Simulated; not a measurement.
# Br6AlRb2, revPBE: a self-consistent calculation at fixed positions

Program: an electronic-structure code (development build), plane waves with its own PAW datasets. The cell is a known structure type with other elements put in, then strained and with its atoms displaced. It was generated, and needn't be a real material.

## Input

Lengths are in Å, energies in eV and positions fractional. Keys for the starting density, mixing and convergence are left out.

```yaml
crystal:
  lattice:
    - [0.139418, 5.275722, 4.997684]
    - [5.301373, 0.014505, 5.122596]
    - [5.323521, 5.422783, -0.007643]
  atoms:
    - { symbol: Br, position: [0.761434, 0.249589, 0.254526] }
    - { symbol: Br, position: [0.24945, 0.739306, 0.263286] }
    - { symbol: Br, position: [0.261301, 0.770431, 0.727379] }
    - { symbol: Br, position: [0.747594, 0.25445, 0.738673] }
    - { symbol: Br, position: [0.254465, 0.245244, 0.75638] }
    - { symbol: Br, position: [0.74732, 0.74571, 0.25996] }
    - { symbol: Al, position: [0.497283, 0.506981, 0.500569] }
    - { symbol: Rb, position: [0.236253, 0.271665, 0.248857] }
    - { symbol: Rb, position: [0.729403, 0.763978, 0.770518] }
kpoints:
  mp_grid: { grid: [3, 3, 3], shift: [0.5, 0.0, 0.0] }
magnetization:
  spin_polarized: false
scf:
  occupations: { method: fermi_dirac }
  lower_state_search: "off"
hamiltonian:
  pseudopotentials: { kind: paw }
  xc: revpbe
basis:
  ecutwfc: 420
```

## Result

- Free energy: -23820.8836 eV per cell, -2646.7648 eV per atom (its zero depends on the PAW datasets)
- Energy extrapolated to zero smearing: -23820.7687 eV per cell
- Valence electrons: 63
- k-points at the start of the run: 14
- Spin: not polarised

Electrons near each atom are the smooth valence density's integral over a sphere (radii in Å: Br 1.40, Al 1.40, Rb 1.40). The spheres may overlap, only waves up to 11 Å⁻¹ are summed, and the values aren't ionic charges.

| Atom | Electrons |
|---|---|
| Br 1 | 6.04 |
| Br 2 | 6.07 |
| Br 3 | 6.06 |
| Br 4 | 6.06 |
| Br 5 | 6.05 |
| Br 6 | 6.07 |
| Al 7 | 1.95 |
| Rb 8 | 7.45 |
| Rb 9 | 7.45 |

Long-wave Fourier components of the smooth valence density, as its integral over the cell times exp(-iG·r), in electrons:

| h k l | d, Å | Re | Im |
|---|---|---|---|
| 0 0 1 | 6.081 | -2.90 | -0.10 |
| 1 1 1 | 6.072 | -2.95 | 0.09 |
| 0 1 0 | 6.056 | -2.00 | 0.06 |
| 1 0 0 | 5.861 | -2.43 | -0.05 |
| 1 0 1 | 5.339 | -1.12 | -1.41 |
| 0 1 1 | 5.240 | -0.92 | 2.18 |
| 1 1 0 | 5.062 | -1.23 | -1.31 |
| 1 1 2 | 3.799 | 3.31 | -1.98 |
| 0 1 -1 | 3.722 | 3.23 | -2.35 |
| 1 2 1 | 3.684 | 3.23 | -0.47 |
| 1 -1 0 | 3.683 | 3.03 | 2.22 |
| 2 1 1 | 3.626 | 3.19 | -0.69 |
| 1 0 -1 | 3.599 | 3.17 | 2.47 |
| 1 0 2 | 3.242 | -1.63 | -0.03 |

This state isn't known to be the ground state.
